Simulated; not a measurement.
# Na3F3O3Mo, a composed functional: a self-consistent calculation at fixed positions

Program: an electronic-structure code (development build), plane waves with its own PAW datasets. The cell is disordered. It was generated, and needn't be a real material.

## Input

Lengths are in Å, energies in eV and positions fractional. Keys for the starting density, mixing and convergence are left out.

```yaml
crystal:
  lattice:
    - [4.295755, -0.585599, 0.345868]
    - [0.10973, 5.734285, 0.023096]
    - [0.002773, 0.262338, 5.921067]
  atoms:
    - { symbol: Na, position: [0.450205, 0.833398, 0.535608] }
    - { symbol: F, position: [0.344014, 0.332673, 0.059379] }
    - { symbol: F, position: [0.385925, 0.403372, 0.587529] }
    - { symbol: F, position: [0.682775, 0.126548, 0.769677] }
    - { symbol: O, position: [0.389405, 0.613601, 0.179375] }
    - { symbol: O, position: [0.036678, 0.091389, 0.617084] }
    - { symbol: O, position: [0.298253, 0.803189, 0.946422] }
    - { symbol: Mo, position: [0.817739, 0.546478, 0.920599] }
    - { symbol: Na, position: [0.910476, 0.461413, 0.419761] }
    - { symbol: Na, position: [0.903741, 0.030426, 0.118355] }
kpoints:
  mp_grid: { grid: [4, 3, 3], shift: [0.5, 0.5, 0.0] }
magnetization:
  spin_polarized: false
scf:
  occupations: { method: fermi_dirac }
  lower_state_search: "off"
hamiltonian:
  pseudopotentials: { kind: paw }
  xc:
    exchange: { pbe: { weight: 1.0, kappa: 0.876, mu: 0.249 } }
    correlation: pbesol
basis:
  ecutwfc: 420
```

## Result

- Free energy: -13601.6267 eV per cell, -1360.1627 eV per atom (its zero depends on the PAW datasets)
- Energy extrapolated to zero smearing: -13601.4389 eV per cell
- Valence electrons: 80
- k-points at the start of the run: 18
- Spin: not polarised

Electrons near each atom are the smooth valence density's integral over a sphere (radii in Å: Na 1.40, F 0.96, O 0.95, Mo 1.40). The spheres may overlap, only waves up to 11 Å⁻¹ are summed, and the values aren't ionic charges.

| Atom | Electrons |
|---|---|
| Na 1 | 8.28 |
| F 2 | 6.65 |
| F 3 | 6.62 |
| F 4 | 6.56 |
| O 5 | 5.37 |
| O 6 | 5.31 |
| O 7 | 5.36 |
| Mo 8 | 12.02 |
| Na 9 | 8.32 |
| Na 10 | 8.25 |

Long-wave Fourier components of the smooth valence density, as its integral over the cell times exp(-iG·r), in electrons:

| h k l | d, Å | Re | Im |
|---|---|---|---|
| 0 0 1 | 5.901 | 5.99 | 6.29 |
| 0 1 0 | 5.688 | -8.66 | -1.62 |
| 1 0 0 | 4.306 | -1.74 | 1.85 |
| 0 1 1 | 4.218 | 1.56 | 7.03 |
| 0 1 -1 | 3.983 | -4.06 | -2.43 |
| 1 -1 0 | 3.649 | -1.22 | 7.08 |
| 1 0 1 | 3.619 | -1.49 | -0.59 |
| 1 0 -1 | 3.353 | 6.94 | 7.44 |
| 1 1 0 | 3.252 | 7.01 | -5.48 |
| 1 -1 1 | 3.148 | 11.4 | -11.4 |
| 1 -1 -1 | 3.062 | 0.08 | -0.87 |
| 1 1 1 | 2.967 | 5.47 | 6.12 |
| 0 0 2 | 2.950 | 16.5 | -9.81 |
| 0 2 0 | 2.844 | 12.6 | 1.20 |

This state isn't known to be the ground state.
